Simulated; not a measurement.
# GeBaAg2S4, PBE: a self-consistent calculation at fixed positions

Program: an electronic-structure code (development build), plane waves with its own PAW datasets. The cell is a known structure type with other elements put in, at an estimated volume. It was generated, and needn't be a real material.

## Input

Lengths are in Å, energies in eV and positions fractional. Keys for the starting density, mixing and convergence are left out.

```yaml
crystal:
  lattice:
    - [-3.426016, 3.525525, 4.00608]
    - [3.426016, -3.525525, 4.00608]
    - [3.426016, 3.525525, -4.00608]
  atoms:
    - { symbol: Ge, position: [0.5, 0.5, 0.0] }
    - { symbol: Ba, position: [0.0, 0.0, 0.0] }
    - { symbol: Ag, position: [0.7092, 0.2092, 0.5] }
    - { symbol: Ag, position: [0.2908, 0.7908, 0.5] }
    - { symbol: S, position: [0.85125, 0.85325, 0.384] }
    - { symbol: S, position: [0.46925, 0.46725, 0.616] }
    - { symbol: S, position: [0.14875, 0.53275, 0.002] }
    - { symbol: S, position: [0.53075, 0.14675, 0.998] }
kpoints:
  mp_grid: { grid: [4, 4, 4], shift: [0.0, 0.0, 0.0] }
magnetization:
  spin_polarized: false
scf:
  occupations: { method: gaussian, width: 0.2655 }
  lower_state_search: "off"
hamiltonian:
  pseudopotentials: { kind: paw }
  xc: pbe
basis:
  ecutwfc: 420
```

## Result

- Free energy: -29040.1417 eV per cell, -3630.0177 eV per atom (its zero depends on the PAW datasets)
- Energy extrapolated to zero smearing: -29040.1403 eV per cell
- Valence electrons: 86
- k-points at the start of the run: 18
- Spin: not polarised

Electrons near each atom are the smooth valence density's integral over a sphere (radii in Å: Ge 1.40, Ba 1.40, Ag 1.40, S 1.32). The spheres may overlap, only waves up to 11 Å⁻¹ are summed, and the values aren't ionic charges.

| Atom | Electrons |
|---|---|
| Ge 1 | 13.15 |
| Ba 2 | 7.33 |
| Ag 3 | 18.01 |
| Ag 4 | 18.01 |
| S 5 | 5.34 |
| S 6 | 5.34 |
| S 7 | 5.34 |
| S 8 | 5.34 |

Long-wave Fourier components of the smooth valence density, as the integral over the cell of the density times exp(-iG·r), in electrons:

| h k l | d, Å | Re | Im |
|---|---|---|---|
| 0 1 -1 | 5.293 | -17.3 | 0.00 |
| 1 0 0 | 5.293 | -17.3 | 0.00 |
| 1 0 -1 | 5.207 | -0.50 | 0.00 |
| 0 1 0 | 5.207 | -0.50 | 0.00 |
| 1 -1 0 | 4.914 | -11.9 | 0.00 |
| 0 0 1 | 4.914 | -11.9 | 0.00 |
| 1 1 -1 | 4.006 | -16.3 | 0.00 |
| 1 -1 1 | 3.526 | 32.9 | 0.00 |
| 1 -1 -1 | 3.426 | 32.3 | 0.00 |
| 1 1 -2 | 3.105 | 35.3 | 8.82 |
| 2 0 -1 | 3.105 | 35.3 | -8.82 |
| 0 2 -1 | 3.105 | 35.3 | -8.82 |
| 1 1 0 | 3.105 | 35.3 | 8.82 |
| 0 1 -2 | 2.919 | 1.52 | -5.47 |

This state isn't known to be the ground state.
